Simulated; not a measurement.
# O, r2SCAN: a self-consistent calculation at fixed positions

Program: an electronic-structure code (development build), plane waves with its own PAW datasets. The system is an isolated atom, molecule or cluster in a periodic box.

## Input

Lengths are in Å, energies in eV and positions fractional. Keys for the starting density, mixing and convergence are left out.

```yaml
crystal:
  lattice:
    - [10.690498, 0.0, 0.0]
    - [0.0, 10.99842, 0.0]
    - [0.0, 0.0, 9.717742]
  atoms:
    - { symbol: O, position: [0.569891, 0.052259, 0.669648] }
kpoints:
  mp_grid: { grid: [1, 1, 1], shift: [0.0, 0.0, 0.0] }
magnetization:
  spin_polarized: false
scf:
  occupations: { method: fermi_dirac }
  lower_state_search: "off"
hamiltonian:
  pseudopotentials: { kind: paw }
  xc: r2scan
basis:
  ecutwfc: 500
```

## Result

- Free energy: -560.6442 eV per cell, -560.6442 eV per atom (its zero depends on the PAW datasets)
- Energy extrapolated to zero smearing: -560.4532 eV per cell
- Valence electrons: 6
- k-points at the start of the run: 1
- Spin: not polarised

Electrons near each atom are the smooth valence density's integral over a sphere (radii in Å: O 0.95). The spheres may overlap, only waves up to 11 Å⁻¹ are summed, and the values aren't ionic charges.

| Atom | Electrons |
|---|---|
| O 1 | 5.02 |

Long-wave Fourier components of the smooth valence density, as its integral over the cell times exp(-iG·r), in electrons:

| h k l | d, Å | Re | Im |
|---|---|---|---|
| 0 1 0 | 10.998 | 5.52 | -1.88 |
| 1 0 0 | 10.691 | -5.27 | 2.47 |
| 0 0 1 | 9.718 | -2.80 | 5.06 |
| 1 1 0 | 7.666 | -4.07 | 3.92 |
| 1 -1 0 | 7.666 | -5.62 | 0.62 |
| 0 1 1 | 7.282 | -0.99 | 5.53 |
| 0 1 -1 | 7.282 | -4.16 | -3.78 |
| 1 0 1 | 7.191 | 0.37 | -5.60 |
| 1 0 -1 | 7.191 | 4.54 | 3.29 |
| 1 1 1 | 6.019 | -1.42 | -5.27 |
| 1 1 -1 | 6.019 | 5.21 | 1.60 |
| 1 -1 1 | 6.019 | 2.09 | -5.04 |
| 1 -1 -1 | 6.019 | 3.15 | 4.45 |
| 0 2 0 | 5.499 | 4.24 | -3.27 |

This state isn't known to be the ground state.
